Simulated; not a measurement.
# Pb2Sb2O4YCl, PBE: a self-consistent calculation at fixed positions

Program: an electronic-structure code (development build), plane waves with its own PAW datasets. The cell is a crystal's, with a point defect. It was generated, and needn't be a real material.

## Input

Lengths are in Å, energies in eV and positions fractional. Keys for the starting density, mixing and convergence are left out.

```yaml
crystal:
  lattice:
    - [5.762164, 0.032687, 0.14928]
    - [2.845364, -5.990688, 0.217557]
    - [-0.14515, 0.127173, -5.366302]
  atoms:
    - { symbol: Pb, position: [0.369333, 0.239696, 0.748197] }
    - { symbol: Pb, position: [0.6318, 0.739586, 0.270439] }
    - { symbol: Sb, position: [0.084107, 0.825704, 0.743329] }
    - { symbol: Sb, position: [0.90042, 0.163053, 0.262412] }
    - { symbol: O, position: [0.216853, 0.008732, 0.969119] }
    - { symbol: O, position: [0.808732, 0.975611, 0.485487] }
    - { symbol: O, position: [0.797325, 0.977772, 0.009944] }
    - { symbol: O, position: [0.191755, 0.022607, 0.50074] }
    - { symbol: "Y", position: [0.728828, 0.506438, 0.767504] }
    - { symbol: Cl, position: [0.270671, 0.47232, 0.232691] }
kpoints:
  mp_grid: { grid: [4, 3, 4], shift: [0.0, 0.0, 0.5] }
magnetization:
  spin_polarized: false
scf:
  occupations: { method: fermi_dirac }
  lower_state_search: "off"
hamiltonian:
  pseudopotentials: { kind: paw }
  xc: pbe
basis:
  ecutwfc: 420
```

## Result

- Free energy: -43976.9796 eV per cell, -4397.6980 eV per atom (its zero depends on the PAW datasets)
- Energy extrapolated to zero smearing: -43976.9103 eV per cell
- Valence electrons: 100
- k-points at the start of the run: 24
- Spin: not polarised

Electrons near each atom are the smooth valence density's integral over a sphere (radii in Å: Pb 1.40, Sb 1.40, O 0.95, Y 1.40, Cl 1.28). The spheres may overlap, only waves up to 11 Å⁻¹ are summed, and the values aren't ionic charges.

| Atom | Electrons |
|---|---|
| Pb 1 | 11.92 |
| Pb 2 | 11.99 |
| Sb 3 | 13.37 |
| Sb 4 | 13.45 |
| O 5 | 5.65 |
| O 6 | 5.75 |
| O 7 | 5.69 |
| O 8 | 5.71 |
| Y 9 | 8.91 |
| Cl 10 | 6.19 |

Long-wave Fourier components of the smooth valence density, as its integral over the cell times exp(-iG·r), in electrons:

| h k l | d, Å | Re | Im |
|---|---|---|---|
| 0 1 0 | 6.002 | 19.9 | 0.39 |
| 0 0 1 | 5.356 | -1.58 | 2.94 |
| 1 0 0 | 5.217 | 10.2 | 3.44 |
| 1 1 0 | 5.163 | 9.77 | -1.76 |
| 0 1 -1 | 4.095 | -1.15 | 0.87 |
| 0 1 1 | 3.904 | -2.49 | -1.77 |
| 1 1 -1 | 3.851 | 8.52 | 1.56 |
| 1 0 -1 | 3.790 | -16.9 | -0.97 |
| 1 0 1 | 3.687 | 13.8 | -0.67 |
| 1 1 1 | 3.596 | -9.84 | -0.07 |
| 1 -1 0 | 3.306 | 20.7 | -3.04 |
| 1 2 0 | 3.265 | 13.2 | 3.31 |
| 0 2 0 | 3.001 | 1.71 | -1.07 |
| 2 1 0 | 2.878 | 23.9 | 4.25 |

This state isn't known to be the ground state.
